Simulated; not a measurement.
# O, PBE: a self-consistent calculation at fixed positions

Program: an electronic-structure code (development build), plane waves with its own PAW datasets. The system is an isolated atom, molecule or cluster in a periodic box.

## Input

Lengths are in Å, energies in eV and positions fractional. Keys for the starting density, mixing and convergence are left out.

```yaml
crystal:
  lattice:
    - [9.46005, 0.0, 0.0]
    - [0.0, 9.031429, 0.0]
    - [0.0, 0.0, 10.062949]
  atoms:
    - { symbol: O, position: [0.304491, 0.880351, 0.207709] }
kpoints:
  mp_grid: { grid: [1, 1, 1], shift: [0.0, 0.0, 0.0] }
magnetization:
  spin_polarized: false
scf:
  occupations: { method: fermi_dirac }
  lower_state_search: "off"
hamiltonian:
  pseudopotentials: { kind: paw }
  xc: pbe
basis:
  ecutwfc: 420
```

## Result

- Free energy: -560.3391 eV per cell, -560.3391 eV per atom (its zero depends on the PAW datasets)
- Energy extrapolated to zero smearing: -560.1482 eV per cell
- Valence electrons: 6
- k-points at the start of the run: 1
- Spin: not polarised

Electrons near each atom are the smooth valence density's integral over a sphere (radii in Å: O 0.95). The spheres may overlap, only waves up to 11 Å⁻¹ are summed, and the values aren't ionic charges.

| Atom | Electrons |
|---|---|
| O 1 | 5.00 |

Long-wave Fourier components of the smooth valence density, as its integral over the cell times exp(-iG·r), in electrons:

| h k l | d, Å | Re | Im |
|---|---|---|---|
| 0 0 1 | 10.063 | 1.52 | -5.59 |
| 1 0 0 | 9.460 | -1.94 | -5.43 |
| 0 1 0 | 9.031 | 4.20 | 3.92 |
| 1 0 1 | 6.893 | -5.55 | 0.43 |
| 1 0 -1 | 6.893 | 4.57 | -3.18 |
| 0 1 1 | 6.721 | 4.72 | -2.92 |
| 0 1 -1 | 6.721 | -2.59 | 4.91 |
| 1 1 0 | 6.532 | 2.20 | -5.07 |
| 1 -1 0 | 6.532 | -4.91 | -2.54 |
| 1 1 1 | 5.479 | -4.17 | -3.34 |
| 1 1 -1 | 5.479 | 5.29 | 0.77 |
| 1 -1 1 | 5.479 | -3.61 | 3.94 |
| 1 -1 -1 | 5.479 | 1.12 | -5.22 |
| 0 0 2 | 5.032 | -4.51 | -2.65 |

This state isn't known to be the ground state.
